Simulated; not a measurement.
# KP, r2SCANh: a self-consistent calculation at fixed positions

Program: an electronic-structure code (development build), plane waves with its own PAW datasets. The cell is a known structure type with other elements put in, then strained and with its atoms displaced. It was generated, and needn't be a real material.

## Input

Lengths are in Å, energies in eV and positions fractional. Keys for the starting density, mixing and convergence are left out.

```yaml
crystal:
  lattice:
    - [-0.005596, 3.01449, 3.043343]
    - [3.001564, 0.003915, 3.033833]
    - [3.00214, 3.005555, 0.003339]
  atoms:
    - { symbol: K, position: [0.950021, 0.967211, 0.039353] }
    - { symbol: P, position: [0.52259, 0.487205, 0.507035] }
kpoints:
  mp_grid: { grid: [3, 3, 3], shift: [0, 0, 0] }
magnetization:
  spin_polarized: false
scf:
  occupations: { method: fermi_dirac }
hamiltonian:
  pseudopotentials: { kind: paw }
  xc: r2scanh
basis:
  ecutwfc: 500
```

## Result

The hybrid ran on the mesh above. Its free energy and density were then corrected to a 5×5×5 mesh, by adding the change that an r2SCAN run showed between the two meshes.

- Free energy: -2299.2971 eV per cell, -1149.6485 eV per atom (its zero depends on the PAW datasets)
- Valence electrons: 14
- k-points at the start of the run: 14
- Spin: not polarised

Electrons near each atom are the smooth valence density's integral over a sphere (radii in Å: K 1.40, P 1.39). The spheres may overlap, only waves up to 11 Å⁻¹ are summed, and the values aren't ionic charges.

| Atom | Electrons |
|---|---|
| K 1 | 7.97 |
| P 2 | 4.06 |

Long-wave Fourier components of the smooth valence density, as its integral over the cell times exp(-iG·r), in electrons:

| h k l | d, Å | Re | Im |
|---|---|---|---|
| 1 0 0 | 3.492 | 3.15 | 2.09 |
| 1 1 1 | 3.484 | 3.21 | 1.78 |
| 0 0 1 | 3.479 | 3.23 | -1.29 |
| 0 1 0 | 3.478 | 3.29 | 0.98 |
| 1 1 0 | 3.037 | 6.20 | 2.39 |
| 1 0 1 | 3.008 | 6.72 | 0.01 |
| 0 1 1 | 3.005 | 6.74 | -0.14 |
| 2 1 1 | 2.142 | 3.25 | 1.71 |
| 1 0 -1 | 2.138 | 3.29 | 1.71 |
| 1 2 1 | 2.134 | 3.41 | 1.51 |
| 0 1 -1 | 2.133 | 3.45 | 1.50 |
| 1 -1 0 | 2.128 | 3.72 | 0.25 |
| 1 1 2 | 2.124 | 3.73 | 0.01 |
| 2 1 0 | 1.831 | 1.55 | 1.87 |

This state isn't known to be the ground state.
